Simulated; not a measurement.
# Si2C2H4Zr2, a composed functional: a self-consistent calculation at fixed positions

Program: an electronic-structure code (development build), plane waves with its own PAW datasets. The cell is a stack of two films. It was generated, and needn't be a real material.

## Input

Lengths are in Å, energies in eV and positions fractional. Keys for the starting density, mixing and convergence are left out.

```yaml
crystal:
  lattice:
    - [3.260023, 0.052451, 0.053365]
    - [1.589966, 2.857864, 0.003743]
    - [0.193644, -0.088742, 11.346224]
  atoms:
    - { symbol: Si, position: [0.527955, 0.426048, 0.065323] }
    - { symbol: Si, position: [0.843288, 0.816482, 0.270483] }
    - { symbol: C, position: [0.826488, 0.799135, 0.131979] }
    - { symbol: C, position: [0.09675, 0.168537, 0.324293] }
    - { symbol: H, position: [0.732152, 0.22076, 0.508063] }
    - { symbol: H, position: [0.13214, 0.532225, 0.773051] }
    - { symbol: H, position: [0.37584, 0.896474, 0.62333] }
    - { symbol: H, position: [0.758344, 0.248301, 0.896377] }
    - { symbol: Zr, position: [0.037184, 0.53265, 0.574093] }
    - { symbol: Zr, position: [0.471205, 0.909192, 0.81841] }
kpoints:
  mp_grid: { grid: [6, 6, 2], shift: [0.0, 0.5, 0.0] }
magnetization:
  spin_polarized: false
scf:
  occupations: { method: fermi_dirac }
  lower_state_search: "off"
hamiltonian:
  pseudopotentials: { kind: paw }
  xc: { exchange: r2scan, correlation: pbe }
basis:
  ecutwfc: 500
```

## Result

- Free energy: -10234.1013 eV per cell, -1023.4101 eV per atom (its zero depends on the PAW datasets)
- Energy extrapolated to zero smearing: -10234.0601 eV per cell
- Valence electrons: 44
- k-points at the start of the run: 36
- Spin: not polarised

Electrons near each atom are the smooth valence density's integral over a sphere (radii in Å: Si 1.40, C 1.06, H 0.66, Zr 1.40). The spheres may overlap, only waves up to 11 Å⁻¹ are summed, and the values aren't ionic charges.

| Atom | Electrons |
|---|---|
| Si 1 | 3.58 |
| Si 2 | 4.84 |
| C 3 | 4.27 |
| C 4 | 3.83 |
| H 5 | 0.73 |
| H 6 | 0.79 |
| H 7 | 0.79 |
| H 8 | 0.72 |
| Zr 9 | 10.11 |
| Zr 10 | 10.19 |

Long-wave Fourier components of the smooth valence density, as its integral over the cell times exp(-iG·r), in electrons:

| h k l | d, Å | Re | Im |
|---|---|---|---|
| 0 0 1 | 11.340 | -2.43 | 6.23 |
| 0 0 2 | 5.670 | -3.52 | -2.21 |
| 0 0 3 | 3.780 | -7.49 | 4.63 |
| 0 0 4 | 2.835 | -4.74 | -14.1 |
| 0 1 0 | 2.832 | 0.74 | 3.89 |
| 1 1 0 | 2.828 | -9.52 | -0.99 |
| 1 0 0 | 2.822 | 2.44 | -0.19 |
| 1 0 1 | 2.762 | -4.21 | -2.11 |
| 0 1 -1 | 2.758 | 7.67 | 2.27 |
| 1 1 1 | 2.757 | 4.41 | -4.95 |
| 0 1 1 | 2.737 | 2.60 | 2.03 |
| 1 1 -1 | 2.730 | 0.12 | 3.15 |
| 1 0 -1 | 2.715 | -9.58 | 7.41 |
| 1 0 2 | 2.564 | 5.22 | -4.80 |

This state isn't known to be the ground state.
